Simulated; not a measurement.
# Pr2CuO4, a composed functional: a self-consistent calculation at fixed positions

Program: an electronic-structure code (development build), plane waves with its own PAW datasets. The cell is strained, with displaced atoms. It was generated, and needn't be a real material.

## Input

Lengths are in Å, energies in eV and positions fractional. Keys for the starting density, mixing and convergence are left out.

```yaml
crystal:
  lattice:
    - [0.017725, 4.053149, -0.011895]
    - [3.976699, 0.017725, -0.008515]
    - [2.010363, 2.053808, -6.126442]
  atoms:
    - { symbol: Pr, position: [0.354058, 0.364974, 0.291357] }
    - { symbol: Pr, position: [0.63009, 0.642225, 0.711122] }
    - { symbol: Cu, position: [0.986178, 0.009525, 0.993839] }
    - { symbol: O, position: [0.532257, 0.979563, 0.989775] }
    - { symbol: O, position: [0.047105, 0.525277, 0.99599] }
    - { symbol: O, position: [0.745842, 0.215368, 0.523375] }
    - { symbol: O, position: [0.251596, 0.726645, 0.503644] }
kpoints:
  mp_grid: { grid: [5, 5, 3], shift: [0.0, 0.5, 0.5] }
magnetization:
  spin_polarized: false
scf:
  occupations: { method: fermi_dirac, width: 0.0977 }
  lower_state_search: "off"
hamiltonian:
  pseudopotentials: { kind: paw }
  xc: { exchange: pbe, correlation: lda }
basis:
  ecutwfc: 420
```

## Result

- Free energy: -22969.7158 eV per cell, -3281.3880 eV per atom (its zero depends on the PAW datasets)
- Energy extrapolated to zero smearing: -22969.3259 eV per cell
- Valence electrons: 69
- k-points at the start of the run: 38
- Spin: not polarised

Electrons near each atom are the smooth valence density's integral over a sphere (radii in Å: Pr 1.40, Cu 1.40, O 0.95). The spheres may overlap, only waves up to 11 Å⁻¹ are summed, and the values aren't ionic charges.

| Atom | Electrons |
|---|---|
| Pr 1 | 10.40 |
| Pr 2 | 10.49 |
| Cu 3 | 19.00 |
| O 4 | 5.69 |
| O 5 | 5.68 |
| O 6 | 5.72 |
| O 7 | 5.72 |

Long-wave Fourier components of the smooth valence density, as its integral over the cell times exp(-iG·r), in electrons:

| h k l | d, Å | Re | Im |
|---|---|---|---|
| 0 0 1 | 6.116 | 12.5 | 2.22 |
| 1 0 1 | 3.854 | 6.52 | 0.99 |
| 1 0 0 | 3.841 | 5.83 | 0.42 |
| 0 1 1 | 3.787 | 7.49 | 1.61 |
| 0 1 0 | 3.777 | 6.68 | 0.79 |
| 0 0 2 | 3.058 | 22.7 | 0.54 |
| 1 0 2 | 2.883 | 24.9 | 1.75 |
| 1 0 -1 | 2.866 | 24.4 | 1.05 |
| 0 1 2 | 2.853 | 23.1 | 1.46 |
| 1 1 1 | 2.851 | 7.37 | 2.08 |
| 0 1 -1 | 2.841 | 22.7 | -0.67 |
| 1 -1 0 | 2.826 | 7.14 | 6.41 |
| 1 1 2 | 2.591 | 10.9 | 2.92 |
| 1 1 0 | 2.577 | 12.4 | 3.97 |

This state isn't known to be the ground state.
